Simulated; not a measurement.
# B2Os3Lu, LDA: a self-consistent calculation at fixed positions

Program: an electronic-structure code (development build), plane waves with its own PAW datasets. The cell is strained, with displaced atoms. It was generated, and needn't be a real material.

## Input

Lengths are in Å, energies in eV and positions fractional. Keys for the starting density, mixing and convergence are left out.

```yaml
crystal:
  lattice:
    - [5.49551, 0.01404, -0.022583]
    - [-2.735596, 4.687855, 0.025476]
    - [-0.012685, 0.0092, 3.061722]
  atoms:
    - { symbol: B, position: [0.337356, 0.687588, 0.051303] }
    - { symbol: B, position: [0.669778, 0.321298, 0.042051] }
    - { symbol: Os, position: [0.525677, 0.00284, 0.438314], spin: 2, spin_axis: [-0.84539, 0.33483, 0.41617] }
    - { symbol: Os, position: [0.530123, 0.500236, 0.498579], spin: 2, spin_axis: [-0.54998, -0.82165, 0.1497] }
    - { symbol: Os, position: [0.01508, 0.497369, 0.462929], spin: 2, spin_axis: [-0.5867, 0.04314, -0.80865] }
    - { symbol: Lu, position: [0.996674, 0.976273, 0.966846] }
kpoints:
  mp_grid: { grid: [4, 4, 6], shift: [0.0, 0.0, 0.0] }
magnetization:
  noncollinear: true
  spin_orbit: false
scf:
  occupations: { method: fermi_dirac }
hamiltonian:
  pseudopotentials: { kind: paw }
  xc: lda
basis:
  ecutwfc: 420
```

## Result

- Free energy: -48148.5734 eV per cell, -8024.7622 eV per atom (its zero depends on the PAW datasets)
- Energy extrapolated to zero smearing: -48148.5129 eV per cell
- Valence electrons: 79
- k-points at the start of the run: 96
- Spin: spinor wavefunctions, with every site's spin moment under 0.01 μB

Electrons near each atom are the smooth valence density's integral over a sphere (radii in Å: B 1.15, Os 1.40, Lu 1.40). The spheres may overlap, only waves up to 11 Å⁻¹ are summed, and the values aren't ionic charges.

| Atom | Electrons |
|---|---|
| B 1 | 3.53 |
| B 2 | 3.62 |
| Os 3 | 15.53 |
| Os 4 | 15.20 |
| Os 5 | 15.31 |
| Lu 6 | 23.01 |

Long-wave Fourier components of the smooth valence density, as its integral over the cell times exp(-iG·r), in electrons:

| h k l | d, Å | Re | Im |
|---|---|---|---|
| 1 0 0 | 4.753 | 6.58 | 3.72 |
| 1 -1 0 | 4.732 | 5.71 | -1.87 |
| 0 1 0 | 4.695 | 6.44 | 2.76 |
| 0 0 1 | 3.062 | -7.12 | -3.13 |
| 2 -1 0 | 2.748 | 10.6 | 0.58 |
| 1 1 0 | 2.726 | 9.95 | 3.22 |
| 1 -2 0 | 2.714 | 9.66 | -2.79 |
| 1 -1 -1 | 2.583 | 19.7 | -10.6 |
| 1 0 -1 | 2.579 | 21.1 | -6.30 |
| 0 1 1 | 2.572 | 21.7 | 4.88 |
| 1 0 1 | 2.569 | 21.4 | 3.25 |
| 1 -1 1 | 2.559 | 21.7 | 5.81 |
| 0 1 -1 | 2.557 | 22.5 | 0.08 |
| 2 0 0 | 2.377 | 33.1 | -5.32 |

This state isn't known to be the ground state.
